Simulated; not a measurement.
# Be4Ge2N4, PBE: a self-consistent calculation at fixed positions

Program: an electronic-structure code (development build), plane waves with its own PAW datasets. The cell is a known structure type with other elements put in, at an estimated volume. It was generated, and needn't be a real material.

## Input

Lengths are in Å, energies in eV and positions fractional. Keys for the starting density, mixing and convergence are left out.

```yaml
crystal:
  lattice:
    - [-2.586442, 2.586442, 3.47443]
    - [2.586442, -2.586442, 3.47443]
    - [2.586442, 2.586442, -3.47443]
  atoms:
    - { symbol: Be, position: [0.872, 0.372, 0.244], spin: 0.1 }
    - { symbol: Be, position: [0.372, 0.128, 0.5], spin: 0.1 }
    - { symbol: Be, position: [0.128, 0.628, 0.756], spin: 0.1 }
    - { symbol: Be, position: [0.628, 0.872, 0.5], spin: 0.1 }
    - { symbol: Ge, position: [0.25, 0.25, 0.0], spin: 0.1 }
    - { symbol: Ge, position: [0.75, 0.75, 0.0], spin: 0.1 }
    - { symbol: "N", position: [0.333, 0.833, 0.166], spin: 0.1 }
    - { symbol: "N", position: [0.833, 0.667, 0.5], spin: 0.1 }
    - { symbol: "N", position: [0.667, 0.167, 0.834], spin: 0.1 }
    - { symbol: "N", position: [0.167, 0.333, 0.5], spin: 0.1 }
kpoints:
  mp_grid: { grid: [4, 4, 5], shift: [0.0, 0.0, 0.0] }
magnetization:
  spin_polarized: true
scf:
  occupations: { method: fermi_dirac, width: 0.0773 }
hamiltonian:
  pseudopotentials: { kind: paw }
  xc: pbe
basis:
  ecutwfc: 420
total_charge: 1.0
```

## Result

- Free energy: -10506.1724 eV per cell, -1050.6172 eV per atom (its zero depends on the PAW datasets)
- Energy extrapolated to zero smearing: -10506.1437 eV per cell
- Valence electrons: 55
- k-points at the start of the run: 27
- Spin: collinear, with every site's spin moment under 0.01 μB

Electrons near each atom are the smooth valence density's integral over a sphere (radii in Å: Be 1.31, Ge 1.40, N 1.02). The spheres may overlap, only waves up to 11 Å⁻¹ are summed, and the values aren't ionic charges.

| Atom | Electrons |
|---|---|
| Be 1 | 4.97 |
| Be 2 | 4.97 |
| Be 3 | 4.97 |
| Be 4 | 4.97 |
| Ge 5 | 12.38 |
| Ge 6 | 12.38 |
| N 7 | 5.12 |
| N 8 | 5.12 |
| N 9 | 5.12 |
| N 10 | 5.12 |

Long-wave Fourier components of the smooth valence density, as its integral over the cell times exp(-iG·r), in electrons:

| h k l | d, Å | Re | Im |
|---|---|---|---|
| 0 0 1 | 3.658 | 15.5 | 0.00 |
| 1 -1 0 | 3.658 | 15.5 | 0.00 |
| 1 1 -1 | 3.474 | -1.62 | 0.00 |
| 1 -1 1 | 2.586 | 11.3 | 0.00 |
| 1 -1 -1 | 2.586 | 11.3 | 0.00 |
| 0 2 -1 | 2.519 | -21.0 | 0.00 |
| 1 1 0 | 2.519 | -21.0 | 0.00 |
| 1 1 -2 | 2.519 | -21.0 | 0.00 |
| 2 0 -1 | 2.519 | -21.0 | 0.00 |
| 0 1 1 | 2.195 | 6.78 | 0.00 |
| 0 1 -2 | 2.195 | -6.78 | 0.00 |
| 1 0 1 | 2.195 | -6.78 | 0.00 |
| 1 0 -2 | 2.195 | 6.78 | 0.00 |
| 1 -2 0 | 2.195 | -6.78 | 0.00 |

This state isn't known to be the ground state.
